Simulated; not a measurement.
# Lu2P2O8, r2SCAN: a self-consistent calculation at fixed positions

Program: an electronic-structure code (development build), plane waves with its own PAW datasets. The cell is disordered. It was generated, and needn't be a real material.

## Input

Lengths are in Å, energies in eV and positions fractional. Keys for the starting density, mixing and convergence are left out.

```yaml
crystal:
  lattice:
    - [5.13207, -0.062143, -1.19847]
    - [1.004632, 6.312626, -0.16292]
    - [-0.407099, -0.000874, 4.832777]
  atoms:
    - { symbol: Lu, position: [0.593794, 0.283022, 0.995126] }
    - { symbol: Lu, position: [0.949239, 0.507331, 0.624534] }
    - { symbol: P, position: [0.606465, 0.834648, 0.837471] }
    - { symbol: P, position: [0.072289, 0.811513, 0.269033] }
    - { symbol: O, position: [0.946725, 0.094588, 0.455828] }
    - { symbol: O, position: [0.302508, 0.220441, 0.45228] }
    - { symbol: O, position: [0.236993, 0.031006, 0.768603] }
    - { symbol: O, position: [0.409739, 0.592726, 0.518252] }
    - { symbol: O, position: [0.681276, 0.875215, 0.391522] }
    - { symbol: O, position: [0.986973, 0.892537, 0.832166] }
    - { symbol: O, position: [0.329603, 0.668596, 0.036551] }
    - { symbol: O, position: [0.115171, 0.154853, 0.081943] }
kpoints:
  mp_grid: { grid: [4, 3, 4], shift: [0.0, 0.5, 0.5] }
magnetization:
  spin_polarized: false
scf:
  occupations: { method: methfessel_paxton, width: 0.133 }
  lower_state_search: "off"
hamiltonian:
  pseudopotentials: { kind: paw }
  xc: r2scan
basis:
  ecutwfc: 500
```

## Result

- Free energy: -35530.9188 eV per cell, -2960.9099 eV per atom (its zero depends on the PAW datasets)
- Energy extrapolated to zero smearing: -35530.9187 eV per cell
- Valence electrons: 108
- k-points at the start of the run: 24
- Spin: not polarised

Electrons near each atom are the smooth valence density's integral over a sphere (radii in Å: Lu 1.40, P 1.39, O 0.95). The spheres may overlap, only waves up to 11 Å⁻¹ are summed, and the values aren't ionic charges.

| Atom | Electrons |
|---|---|
| Lu 1 | 22.54 |
| Lu 2 | 22.60 |
| P 3 | 4.22 |
| P 4 | 4.25 |
| O 5 | 5.44 |
| O 6 | 5.39 |
| O 7 | 5.42 |
| O 8 | 5.47 |
| O 9 | 5.40 |
| O 10 | 5.50 |
| O 11 | 5.50 |
| O 12 | 5.38 |

Long-wave Fourier components of the smooth valence density, as its integral over the cell times exp(-iG·r), in electrons:

| h k l | d, Å | Re | Im |
|---|---|---|---|
| 0 1 0 | 6.324 | -8.32 | -12.7 |
| 1 0 0 | 4.963 | 6.39 | 4.32 |
| 0 0 1 | 4.614 | 0.61 | 14.9 |
| 1 1 0 | 4.205 | 2.23 | 4.15 |
| 1 0 -1 | 4.054 | -21.5 | -10.1 |
| 0 1 1 | 3.740 | 6.52 | -24.6 |
| 0 1 -1 | 3.715 | 11.9 | -4.16 |
| 1 -1 0 | 3.660 | -6.14 | -15.4 |
| 1 1 -1 | 3.598 | 23.9 | 22.7 |
| 1 -1 -1 | 3.254 | -13.0 | -5.27 |
| 0 2 0 | 3.162 | -0.40 | -2.93 |
| 1 0 1 | 2.958 | -22.8 | 13.1 |
| 1 2 0 | 2.857 | 12.8 | -6.71 |
| 1 1 1 | 2.776 | 30.4 | 2.63 |

This state isn't known to be the ground state.
